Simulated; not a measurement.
# Se4Si4N8, PBE: a self-consistent calculation at fixed positions

Program: an electronic-structure code (development build), plane waves with its own PAW datasets. The cell is a known structure type with other elements put in, at an estimated volume. It was generated, and needn't be a real material.

## Input

Lengths are in Å, energies in eV and positions fractional. Keys for the starting density, mixing and convergence are left out.

```yaml
crystal:
  lattice:
    - [5.325372, 0.0, 0.0]
    - [2.662686, -5.397253, 0.0]
    - [0.0, 0.0, -7.207201]
  atoms:
    - { symbol: Se, position: [0.33556, 0.32888, 0.93477] }
    - { symbol: Se, position: [0.16444, 0.67112, 0.43477] }
    - { symbol: Se, position: [0.66444, 0.67112, 0.06523] }
    - { symbol: Se, position: [0.83556, 0.32888, 0.56523] }
    - { symbol: Si, position: [0.04941, 0.90118, 0.85955] }
    - { symbol: Si, position: [0.45059, 0.09882, 0.35955] }
    - { symbol: Si, position: [0.95059, 0.09882, 0.14045] }
    - { symbol: Si, position: [0.54941, 0.90118, 0.64045] }
    - { symbol: "N", position: [0.3981, 0.2038, 0.5808] }
    - { symbol: "N", position: [0.1019, 0.7962, 0.0808] }
    - { symbol: "N", position: [0.6019, 0.7962, 0.4192] }
    - { symbol: "N", position: [0.8981, 0.2038, 0.9192] }
    - { symbol: "N", position: [0.34777, 0.80446, 0.75] }
    - { symbol: "N", position: [0.15223, 0.19554, 0.25] }
    - { symbol: "N", position: [0.65223, 0.19554, 0.25] }
    - { symbol: "N", position: [0.84777, 0.80446, 0.75] }
kpoints:
  mp_grid: { grid: [4, 4, 3], shift: [0.0, 0.5, 0.5] }
magnetization:
  spin_polarized: false
scf:
  occupations: { method: fermi_dirac }
  lower_state_search: "off"
hamiltonian:
  pseudopotentials: { kind: paw }
  xc: pbe
basis:
  ecutwfc: 420
```

## Result

- Free energy: -27479.9315 eV per cell, -1717.4957 eV per atom (its zero depends on the PAW datasets)
- Energy extrapolated to zero smearing: -27479.7758 eV per cell
- Valence electrons: 120
- k-points at the start of the run: 12
- Spin: not polarised

Electrons near each atom are the smooth valence density's integral over a sphere (radii in Å: Se 1.40, Si 1.40, N 1.02). The spheres may overlap, only waves up to 11 Å⁻¹ are summed, and the values aren't ionic charges.

| Atom | Electrons |
|---|---|
| Se 1 | 14.44 |
| Se 2 | 14.44 |
| Se 3 | 14.44 |
| Se 4 | 14.44 |
| Si 5 | 6.73 |
| Si 6 | 6.73 |
| Si 7 | 6.73 |
| Si 8 | 6.73 |
| N 9 | 5.05 |
| N 10 | 5.05 |
| N 11 | 5.05 |
| N 12 | 5.05 |
| N 13 | 5.16 |
| N 14 | 5.16 |
| N 15 | 5.16 |
| N 16 | 5.16 |

Long-wave Fourier components of the smooth valence density, as its integral over the cell times exp(-iG·r), in electrons:

| h k l | d, Å | Re | Im |
|---|---|---|---|
| 0 1 0 | 5.397 | -6.71 | 0.00 |
| 0 1 1 | 4.320 | 6.24 | 0.00 |
| 0 1 -1 | 4.320 | -6.24 | 0.00 |
| 1 0 1 | 3.981 | -7.61 | 0.00 |
| 1 0 -1 | 3.981 | -7.61 | 0.00 |
| 1 1 1 | 3.981 | -7.61 | 0.00 |
| 1 1 -1 | 3.981 | -7.61 | 0.00 |
| 0 0 2 | 3.604 | 23.9 | 0.00 |
| 0 1 2 | 2.997 | -17.0 | 0.00 |
| 0 1 -2 | 2.997 | -17.0 | 0.00 |
| 1 0 2 | 2.877 | 20.6 | 0.00 |
| 1 0 -2 | 2.877 | -20.6 | 0.00 |
| 1 1 2 | 2.877 | -20.6 | 0.00 |
| 1 1 -2 | 2.877 | 20.6 | 0.00 |

This state isn't known to be the ground state.
